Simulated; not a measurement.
# CrSmB3YIr2Si2, r2SCAN: a self-consistent calculation at fixed positions

Program: an electronic-structure code (development build), plane waves with its own PAW datasets. The cell is a stack of two films. It was generated, and needn't be a real material.

## Input

Lengths are in Å, energies in eV and positions fractional. Keys for the starting density, mixing and convergence are left out.

```yaml
crystal:
  lattice:
    - [3.900496, 0.035119, -0.041504]
    - [-0.035119, -3.903253, -0.016268]
    - [-0.101015, 0.039594, 9.534663]
  atoms:
    - { symbol: Cr, position: [0.981076, 0.022608, 0.096674] }
    - { symbol: Sm, position: [0.49392, 0.528461, 0.282278] }
    - { symbol: B, position: [0.468626, 0.024831, 0.094731] }
    - { symbol: B, position: [0.971079, 0.00536, 0.27388] }
    - { symbol: B, position: [0.993618, 0.534922, 0.094391] }
    - { symbol: "Y", position: [0.647795, 0.246131, 0.591708] }
    - { symbol: Ir, position: [0.13309, 0.266396, 0.868377] }
    - { symbol: Ir, position: [0.624665, 0.744763, 0.871357] }
    - { symbol: Si, position: [0.112504, 0.744009, 0.727054] }
    - { symbol: Si, position: [0.120834, 0.753528, 0.449511] }
kpoints:
  mp_grid: { grid: [5, 5, 2], shift: [0.0, 0.5, 0.0] }
magnetization:
  spin_polarized: false
scf:
  occupations: { method: fermi_dirac, width: 0.024 }
  lower_state_search: standard
hamiltonian:
  pseudopotentials: { kind: paw }
  xc: r2scan
basis:
  ecutwfc: 500
```

## Result

- Free energy: -41139.7447 eV per cell, -4113.9745 eV per atom (its zero depends on the PAW datasets)
- Energy extrapolated to zero smearing: -41139.7409 eV per cell
- Valence electrons: 92
- k-points at the start of the run: 26
- Spin: not polarised

Electrons near each atom are the smooth valence density's integral over a sphere (radii in Å: Cr 1.40, Sm 1.40, B 1.15, Y 1.40, Ir 1.40, Si 1.40). The spheres may overlap, only waves up to 11 Å⁻¹ are summed, and the values aren't ionic charges.

| Atom | Electrons |
|---|---|
| Cr 1 | 15.12 |
| Sm 2 | 14.07 |
| B 3 | 2.88 |
| B 4 | 3.28 |
| B 5 | 2.89 |
| Y 6 | 8.88 |
| Ir 7 | 16.24 |
| Ir 8 | 16.14 |
| Si 9 | 4.09 |
| Si 10 | 3.78 |

Long-wave Fourier components of the smooth valence density, as its integral over the cell times exp(-iG·r), in electrons:

| h k l | d, Å | Re | Im |
|---|---|---|---|
| 0 0 1 | 9.533 | 21.9 | 3.23 |
| 0 0 2 | 4.766 | -6.61 | 11.1 |
| 0 1 0 | 3.903 | 0.62 | -2.43 |
| 1 0 0 | 3.899 | 0.35 | 3.37 |
| 1 0 -1 | 3.636 | 13.1 | -3.10 |
| 0 1 -1 | 3.623 | 5.71 | 1.10 |
| 0 1 1 | 3.601 | 12.6 | 2.98 |
| 1 0 1 | 3.582 | 10.6 | -1.48 |
| 0 0 3 | 3.178 | -13.0 | 13.0 |
| 1 0 -2 | 3.050 | 2.84 | 11.7 |
| 0 1 -2 | 3.032 | 17.1 | 9.69 |
| 0 1 2 | 3.007 | 2.85 | -17.0 |
| 1 0 2 | 2.987 | 13.5 | -6.83 |
| 1 -1 0 | 2.784 | 23.3 | 12.9 |

This state isn't known to be the ground state.
